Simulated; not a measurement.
# Rh2K6, HSE06: a self-consistent calculation at fixed positions

Program: an electronic-structure code (development build), plane waves with its own PAW datasets. The cell is a known structure type with other elements put in, at an estimated volume. It was generated, and needn't be a real material.

## Input

Lengths are in Å, energies in eV and positions fractional. Keys for the starting density, mixing and convergence are left out.

```yaml
crystal:
  lattice:
    - [5.69119, 0.0, 0.0]
    - [-2.845595, 4.92872, 0.0]
    - [0.0, 0.0, 10.053294]
  atoms:
    - { symbol: Rh, position: [0.3333, 0.6667, 0.25] }
    - { symbol: Rh, position: [0.6666, 0.3333, 0.75] }
    - { symbol: K, position: [0.0, 0.0, 0.25] }
    - { symbol: K, position: [0.0, 0.0, 0.75] }
    - { symbol: K, position: [0.3333, 0.6667, 0.583] }
    - { symbol: K, position: [0.6666, 0.3333, 0.083] }
    - { symbol: K, position: [0.3333, 0.6667, 0.917] }
    - { symbol: K, position: [0.6667, 0.3334, 0.417] }
kpoints:
  mp_grid: { grid: [2, 2, 1], shift: [0, 0, 0] }
magnetization:
  spin_polarized: false
scf:
  occupations: { method: fermi_dirac }
hamiltonian:
  pseudopotentials: { kind: paw }
  xc: hse06
basis:
  ecutwfc: 420
```

## Result

The hybrid ran on the mesh above. Its free energy and density were then corrected to a 4×4×2 mesh, by adding the change that a PBE run showed between the two meshes.

- Free energy: -22036.8899 eV per cell, -2754.6112 eV per atom (its zero depends on the PAW datasets)
- Valence electrons: 88
- k-points at the start of the run: 4
- Spin: not polarised

Electrons near each atom are the smooth valence density's integral over a sphere (radii in Å: Rh 1.40, K 1.40). The spheres may overlap, only waves up to 11 Å⁻¹ are summed, and the values aren't ionic charges.

| Atom | Electrons |
|---|---|
| Rh 1 | 16.10 |
| Rh 2 | 16.10 |
| K 3 | 7.87 |
| K 4 | 7.87 |
| K 5 | 7.85 |
| K 6 | 7.85 |
| K 7 | 7.85 |
| K 8 | 7.85 |

Long-wave Fourier components of the smooth valence density, as its integral over the cell times exp(-iG·r), in electrons:

| h k l | d, Å | Re | Im |
|---|---|---|---|
| 0 0 2 | 5.027 | -29.3 | 0.00 |
| 0 1 0 | 4.929 | -14.6 | 0.00 |
| 1 0 0 | 4.929 | -14.6 | -0.01 |
| 1 -1 0 | 4.929 | -14.6 | -0.01 |
| 0 1 1 | 4.426 | 12.8 | 0.00 |
| 0 1 -1 | 4.426 | -12.8 | 0.00 |
| 1 0 1 | 4.426 | -12.8 | -0.01 |
| 1 0 -1 | 4.426 | 12.8 | 0.00 |
| 1 -1 1 | 4.426 | 12.8 | 0.00 |
| 1 -1 -1 | 4.426 | -12.8 | 0.00 |
| 0 1 2 | 3.519 | -5.03 | 0.00 |
| 0 1 -2 | 3.519 | -5.03 | 0.00 |
| 1 0 2 | 3.519 | -5.03 | 0.01 |
| 1 0 -2 | 3.519 | -5.03 | 0.00 |

This state isn't known to be the ground state.
